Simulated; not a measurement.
# As4Be2, revPBE: a self-consistent calculation at fixed positions

Program: an electronic-structure code (development build), plane waves with its own PAW datasets. The cell is a known structure type with other elements put in, at an estimated volume. It was generated, and needn't be a real material.

## Input

Lengths are in Å, energies in eV and positions fractional. Keys for the starting density, mixing and convergence are left out.

```yaml
crystal:
  lattice:
    - [3.601368, 0.0, 0.0]
    - [0.0, 3.601368, 0.0]
    - [0.0, 0.0, 7.376089]
  atoms:
    - { symbol: As, position: [0.0, 0.5, 0.33] }
    - { symbol: As, position: [0.5, 0.0, 0.67] }
    - { symbol: As, position: [0.0, 0.0, 0.0] }
    - { symbol: As, position: [0.5, 0.5, 0.0] }
    - { symbol: Be, position: [0.0, 0.5, 0.735] }
    - { symbol: Be, position: [0.5, 0.0, 0.265] }
kpoints:
  mp_grid: { grid: [5, 5, 3], shift: [0.5, 0.5, 0.5] }
magnetization:
  spin_polarized: false
scf:
  occupations: { method: fermi_dirac }
  lower_state_search: "off"
hamiltonian:
  pseudopotentials: { kind: paw }
  xc: revpbe
basis:
  ecutwfc: 420
```

## Result

- Free energy: -19624.1127 eV per cell, -3270.6855 eV per atom (its zero depends on the PAW datasets)
- Energy extrapolated to zero smearing: -19624.0510 eV per cell
- Valence electrons: 64
- k-points at the start of the run: 12
- Spin: not polarised

Electrons near each atom are the smooth valence density's integral over a sphere (radii in Å: As 1.40, Be 1.31). The spheres may overlap, only waves up to 11 Å⁻¹ are summed, and the values aren't ionic charges.

| Atom | Electrons |
|---|---|
| As 1 | 13.86 |
| As 2 | 13.86 |
| As 3 | 14.24 |
| As 4 | 14.24 |
| Be 5 | 1.64 |
| Be 6 | 1.64 |

Long-wave Fourier components of the smooth valence density, as its integral over the cell times exp(-iG·r), in electrons:

| h k l | d, Å | Re | Im |
|---|---|---|---|
| 0 0 1 | 7.376 | 14.0 | 0.00 |
| 0 0 2 | 3.688 | 8.84 | 0.00 |
| 0 1 1 | 3.236 | 0.00 | 17.2 |
| 0 1 -1 | 3.236 | 0.00 | -17.2 |
| 1 0 1 | 3.236 | 0.00 | -17.2 |
| 1 0 -1 | 3.236 | 0.00 | 17.2 |
| 0 1 2 | 2.577 | 0.00 | -15.1 |
| 0 1 -2 | 2.577 | 0.00 | 15.1 |
| 1 0 2 | 2.577 | 0.00 | 15.1 |
| 1 0 -2 | 2.577 | 0.00 | -15.1 |
| 1 1 0 | 2.547 | -0.37 | 0.00 |
| 1 -1 0 | 2.547 | -0.37 | 0.00 |
| 0 0 3 | 2.459 | 34.7 | 0.00 |
| 1 1 1 | 2.407 | 25.1 | 0.00 |

This state isn't known to be the ground state.
